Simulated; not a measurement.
# Ag2Te4Ga2Se, r2SCAN: a self-consistent calculation at fixed positions

Program: an electronic-structure code (development build), plane waves with its own PAW datasets. The cell is a crystal's, with a point defect. It was generated, and needn't be a real material.

## Input

Lengths are in Å, energies in eV and positions fractional. Keys for the starting density, mixing and convergence are left out.

```yaml
crystal:
  lattice:
    - [-0.023408, 6.333855, 0.135928]
    - [6.267964, -0.023408, -0.054219]
    - [3.176144, 3.02018, -5.81206]
  atoms:
    - { symbol: Ag, position: [0.976217, 0.989412, 0.008367] }
    - { symbol: Ag, position: [0.769356, 0.260189, 0.478677] }
    - { symbol: Te, position: [0.377867, 0.379816, 0.740215] }
    - { symbol: Te, position: [0.62178, 0.091092, 0.262816] }
    - { symbol: Te, position: [0.875126, 0.88403, 0.754402] }
    - { symbol: Te, position: [0.121532, 0.607218, 0.265413] }
    - { symbol: Ga, position: [0.471865, 0.494734, 0.999769] }
    - { symbol: Ga, position: [0.237925, 0.722468, 0.493474] }
    - { symbol: Se, position: [0.015076, 0.418016, 0.075303] }
kpoints:
  mp_grid: { grid: [3, 4, 3], shift: [0.0, 0.0, 0.5] }
magnetization:
  spin_polarized: false
scf:
  occupations: { method: fermi_dirac }
  lower_state_search: "off"
hamiltonian:
  pseudopotentials: { kind: paw }
  xc: r2scan
total_charge: 1
basis:
  ecutwfc: 500
```

## Result

- Free energy: -56253.0690 eV per cell, -6250.3410 eV per atom (its zero depends on the PAW datasets)
- Energy extrapolated to zero smearing: -56253.0125 eV per cell
- Valence electrons: 143
- k-points at the start of the run: 19
- Spin: not polarised

Electrons near each atom are the smooth valence density's integral over a sphere (radii in Å: Ag 1.40, Te 1.40, Ga 1.40, Se 1.40). The spheres may overlap, only waves up to 11 Å⁻¹ are summed, and the values aren't ionic charges.

| Atom | Electrons |
|---|---|
| Ag 1 | 18.24 |
| Ag 2 | 18.35 |
| Te 3 | 14.21 |
| Te 4 | 14.16 |
| Te 5 | 14.14 |
| Te 6 | 14.38 |
| Ga 7 | 11.91 |
| Ga 8 | 12.08 |
| Se 9 | 15.32 |

Long-wave Fourier components of the smooth valence density, as its integral over the cell times exp(-iG·r), in electrons:

| h k l | d, Å | Re | Im |
|---|---|---|---|
| 0 0 1 | 5.848 | 9.93 | -9.93 |
| 1 0 0 | 5.673 | 22.1 | 4.58 |
| 0 1 1 | 5.565 | -5.23 | 4.79 |
| 0 1 0 | 5.484 | -8.81 | -10.7 |
| 1 0 1 | 5.466 | 16.5 | -12.3 |
| 1 -1 0 | 4.468 | -10.5 | 16.5 |
| 1 1 1 | 4.438 | -13.3 | 6.38 |
| 1 -1 -1 | 3.628 | 34.9 | -42.3 |
| 1 1 0 | 3.567 | 33.0 | 42.4 |
| 1 1 2 | 3.504 | 35.9 | -28.3 |
| 1 -1 1 | 3.478 | 45.2 | 54.1 |
| 1 0 -1 | 3.387 | 11.7 | 2.67 |
| 0 1 2 | 3.337 | -8.59 | 0.50 |
| 0 1 -1 | 3.284 | 1.23 | -3.68 |

This state isn't known to be the ground state.
